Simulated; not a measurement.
# CH4, PBEsol: a self-consistent calculation at fixed positions

Program: an electronic-structure code (development build), plane waves with its own PAW datasets. The system is an isolated atom, molecule or cluster in a periodic box.

## Input

Lengths are in Å, energies in eV and positions fractional. Keys for the starting density, mixing and convergence are left out.

```yaml
crystal:
  lattice:
    - [13.218987, 0.0, 0.0]
    - [0.0, 13.196787, 0.0]
    - [0.0, 0.0, 12.890571]
  atoms:
    - { symbol: C, position: [0.502353949, 0.50778348, 0.505900384] }
    - { symbol: H, position: [0.434167904, 0.512499097, 0.549416626] }
    - { symbol: H, position: [0.502721125, 0.565101726, 0.445229298] }
    - { symbol: H, position: [0.565832096, 0.516939855, 0.554770702] }
    - { symbol: H, position: [0.507529174, 0.434898274, 0.469674105] }
kpoints:
  mp_grid: { grid: [1, 1, 1], shift: [0.0, 0.0, 0.0] }
magnetization:
  spin_polarized: false
scf:
  occupations: { method: fermi_dirac }
  lower_state_search: "off"
hamiltonian:
  pseudopotentials: { kind: paw }
  xc: pbesol
basis:
  ecutwfc: 420
```

## Result

- Free energy: -310.3371 eV per cell, -62.0674 eV per atom (its zero depends on the PAW datasets)
- Energy extrapolated to zero smearing: -310.3371 eV per cell
- Valence electrons: 8
- k-points at the start of the run: 1
- Spin: not polarised

Electrons near each atom are the smooth valence density's integral over a sphere (radii in Å: C 1.06, H 0.66). The spheres may overlap, only waves up to 11 Å⁻¹ are summed, and the values aren't ionic charges.

| Atom | Electrons |
|---|---|
| C 1 | 4.69 |
| H 2 | 0.90 |
| H 3 | 0.87 |
| H 4 | 0.91 |
| H 5 | 0.89 |

Long-wave Fourier components of the smooth valence density, as its integral over the cell times exp(-iG·r), in electrons:

| h k l | d, Å | Re | Im |
|---|---|---|---|
| 1 0 0 | 13.219 | -7.64 | 0.12 |
| 0 1 0 | 13.197 | -7.63 | 0.37 |
| 0 0 1 | 12.891 | -7.61 | 0.26 |
| 1 1 0 | 9.339 | 7.29 | -0.46 |
| 1 -1 0 | 9.339 | 7.29 | 0.24 |
| 1 0 1 | 9.229 | 7.28 | -0.32 |
| 1 0 -1 | 9.229 | 7.28 | 0.10 |
| 0 1 1 | 9.221 | 7.26 | -0.62 |
| 0 1 -1 | 9.221 | 7.27 | -0.06 |
| 1 1 1 | 7.563 | -6.94 | 0.65 |
| 1 1 -1 | 7.563 | -6.95 | 0.19 |
| 1 -1 1 | 7.563 | -6.95 | 0.02 |
| 1 -1 -1 | 7.563 | -6.94 | -0.45 |
| 2 0 0 | 6.609 | 6.66 | -0.22 |

This state isn't known to be the ground state.
